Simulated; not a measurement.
# SbBa2O6Nd, PBE +U: a self-consistent calculation at fixed positions

Program: an electronic-structure code (development build), plane waves with its own PAW datasets. The cell matches entry 1535906 of the Crystallography Open Database, at 0.974 times its volume per atom.

## Input

Lengths are in Å, energies in eV and positions fractional. Keys for the starting density, mixing and convergence are left out.

```yaml
crystal:
  lattice:
    - [0.0, 4.23488918, 4.23488918]
    - [4.23488918, 0.0, 4.23488918]
    - [4.23488918, 4.23488918, 0.0]
  atoms:
    - { symbol: Sb, position: [0.0, 0.0, 0.0] }
    - { symbol: Ba, position: [0.25, 0.25, 0.25] }
    - { symbol: Ba, position: [0.75, 0.75, 0.75] }
    - { symbol: O, position: [0.765, 0.235, 0.235] }
    - { symbol: O, position: [0.235, 0.765, 0.235] }
    - { symbol: O, position: [0.235, 0.765, 0.765] }
    - { symbol: O, position: [0.765, 0.235, 0.765] }
    - { symbol: O, position: [0.235, 0.235, 0.765] }
    - { symbol: O, position: [0.765, 0.765, 0.235] }
    - { symbol: Nd, position: [0.5, 0.5, 0.5] }
kpoints:
  mp_grid: { grid: [4, 4, 4], shift: [0.0, 0.0, 0.0] }
magnetization:
  spin_polarized: true
scf:
  occupations: { method: methfessel_paxton, width: 0.1838 }
hamiltonian:
  pseudopotentials: { kind: paw }
  xc: pbe
  hubbard:
    projectors: all-electron-ortho-atomic
    sites: [{ species: Nd, l: f, u_eff: 4.45 }]
basis:
  ecutwfc: 420
```

## Result

- Free energy: -29129.2173 eV per cell, -2912.9217 eV per atom (its zero depends on the PAW datasets)
- Energy extrapolated to zero smearing: -29129.2173 eV per cell
- Valence electrons: 85
- k-points at the start of the run: 36 (the crystal's symmetry wasn't imposed)
- Spin: collinear
- Total spin moment of the cell: about 3.0 μB

Electrons near each atom are the smooth valence density's integral over a sphere (radii in Å: Sb 1.40, Ba 1.40, O 0.95, Nd 1.40). The spheres may overlap, only waves up to 11 Å⁻¹ are summed, and the values aren't ionic charges. The spin moments are the program's own, from other spheres that don't overlap.

| Atom | Electrons | Spin moment, μB |
|---|---|---|
| Sb 1 | 14.00 | 0.00 |
| Ba 2 | 7.36 | 0.00 |
| Ba 3 | 7.36 | 0.00 |
| O 4 | 5.73 | -0.01 |
| O 5 | 5.73 | -0.01 |
| O 6 | 5.73 | -0.01 |
| O 7 | 5.73 | -0.01 |
| O 8 | 5.73 | -0.01 |
| O 9 | 5.73 | -0.01 |
| Nd 10 | 11.85 | 2.85 |

Eigenvalues of the Hubbard occupation matrices (spin up; spin down):

- Nd 10 4f: 0.00 0.03 0.03 0.03 1.00 1.00 1.00; 0.00 0.01 0.01 0.01 0.03 0.03 0.03

Long-wave Fourier components of the smooth valence density, as its integral over the cell times exp(-iG·r), in electrons:

| h k l | d, Å | Re | Im |
|---|---|---|---|
| 0 0 1 | 4.890 | 4.67 | 0.00 |
| 0 1 0 | 4.890 | 4.67 | 0.00 |
| 1 0 0 | 4.890 | 4.67 | 0.00 |
| 1 1 1 | 4.890 | 4.67 | 0.00 |
| 0 1 1 | 4.235 | 19.8 | 0.00 |
| 1 0 1 | 4.235 | 19.8 | 0.00 |
| 1 1 0 | 4.235 | 19.8 | 0.00 |
| 0 1 -1 | 2.994 | 13.3 | 0.00 |
| 1 0 -1 | 2.994 | 13.3 | 0.00 |
| 1 1 2 | 2.994 | 13.3 | 0.00 |
| 1 2 1 | 2.994 | 13.3 | 0.00 |
| 1 -1 0 | 2.994 | 13.3 | 0.00 |
| 2 1 1 | 2.994 | 13.3 | 0.00 |
| 0 1 2 | 2.554 | 1.64 | 0.00 |

This state isn't known to be the ground state. An open f shell has many self-consistent states, and a run often ends in a higher one.
